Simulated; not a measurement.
# Y2Sb2Pt2Sm2Te6, r2SCAN: a self-consistent calculation at fixed positions

Program: an electronic-structure code (development build), plane waves with its own PAW datasets. The cell is a stack of two films. It was generated, and needn't be a real material.

## Input

Lengths are in Å, energies in eV and positions fractional. Keys for the starting density, mixing and convergence are left out.

```yaml
crystal:
  lattice:
    - [4.469538, -0.130423, 0.059806]
    - [0.130608, -4.445398, -0.019382]
    - [0.255336, 0.082634, 20.657858]
  atoms:
    - { symbol: "Y", position: [0.102782, 0.801996, 0.135426] }
    - { symbol: "Y", position: [0.606761, 0.308886, 0.317911] }
    - { symbol: Sb, position: [0.603603, 0.313496, 0.137144] }
    - { symbol: Sb, position: [0.103239, 0.803049, 0.313125] }
    - { symbol: Pt, position: [0.10829, 0.303813, 0.044609] }
    - { symbol: Pt, position: [0.616063, 0.799505, 0.22364] }
    - { symbol: Sm, position: [0.801129, 0.408003, 0.466637] }
    - { symbol: Sm, position: [0.816022, 0.911059, 0.895573] }
    - { symbol: Te, position: [0.331286, 0.418171, 0.942332] }
    - { symbol: Te, position: [0.329648, 0.918219, 0.42241] }
    - { symbol: Te, position: [0.309403, 0.926522, 0.774815] }
    - { symbol: Te, position: [0.307294, 0.415179, 0.593106] }
    - { symbol: Te, position: [0.820521, 0.911778, 0.590744] }
    - { symbol: Te, position: [0.820065, 0.420841, 0.773251] }
kpoints:
  mp_grid: { grid: [4, 4, 1], shift: [0.5, 0.0, 0.5] }
magnetization:
  spin_polarized: false
scf:
  occupations: { method: fermi_dirac }
  lower_state_search: standard
hamiltonian:
  pseudopotentials: { kind: paw }
  xc: r2scan
basis:
  ecutwfc: 500
```

## Result

- Free energy: -104278.2280 eV per cell, -7448.4449 eV per atom (its zero depends on the PAW datasets)
- Energy extrapolated to zero smearing: -104278.0368 eV per cell
- Valence electrons: 216
- k-points at the start of the run: 8
- Spin: not polarised

Electrons near each atom are the smooth valence density's integral over a sphere (radii in Å: Y 1.40, Sb 1.40, Pt 1.40, Sm 1.40, Te 1.40). The spheres may overlap, only waves up to 11 Å⁻¹ are summed, and the values aren't ionic charges.

| Atom | Electrons |
|---|---|
| Y 1 | 8.90 |
| Y 2 | 8.91 |
| Sb 3 | 13.18 |
| Sb 4 | 13.34 |
| Pt 5 | 17.11 |
| Pt 6 | 17.10 |
| Sm 7 | 13.71 |
| Sm 8 | 13.61 |
| Te 9 | 14.35 |
| Te 10 | 14.35 |
| Te 11 | 14.02 |
| Te 12 | 14.00 |
| Te 13 | 14.01 |
| Te 14 | 14.01 |

Long-wave Fourier components of the smooth valence density, as its integral over the cell times exp(-iG·r), in electrons:

| h k l | d, Å | Re | Im |
|---|---|---|---|
| 0 0 1 | 20.652 | 2.82 | -12.3 |
| 0 0 2 | 10.326 | -1.22 | 3.27 |
| 0 0 3 | 6.884 | -14.0 | 3.25 |
| 0 0 4 | 5.163 | -4.13 | -12.3 |
| 1 0 0 | 4.463 | -1.36 | 0.15 |
| 0 1 0 | 4.440 | -1.29 | 0.07 |
| 1 0 1 | 4.386 | 6.52 | 3.11 |
| 0 1 -1 | 4.349 | -18.3 | -11.2 |
| 1 0 -1 | 4.339 | 2.66 | -17.9 |
| 0 1 1 | 4.332 | 3.22 | -17.5 |
| 1 0 2 | 4.136 | 16.7 | -16.1 |
| 0 0 5 | 4.130 | 17.0 | 17.4 |
| 0 1 -2 | 4.093 | -3.65 | -41.2 |
| 0 1 2 | 4.065 | -28.7 | -18.8 |

This state isn't known to be the ground state.
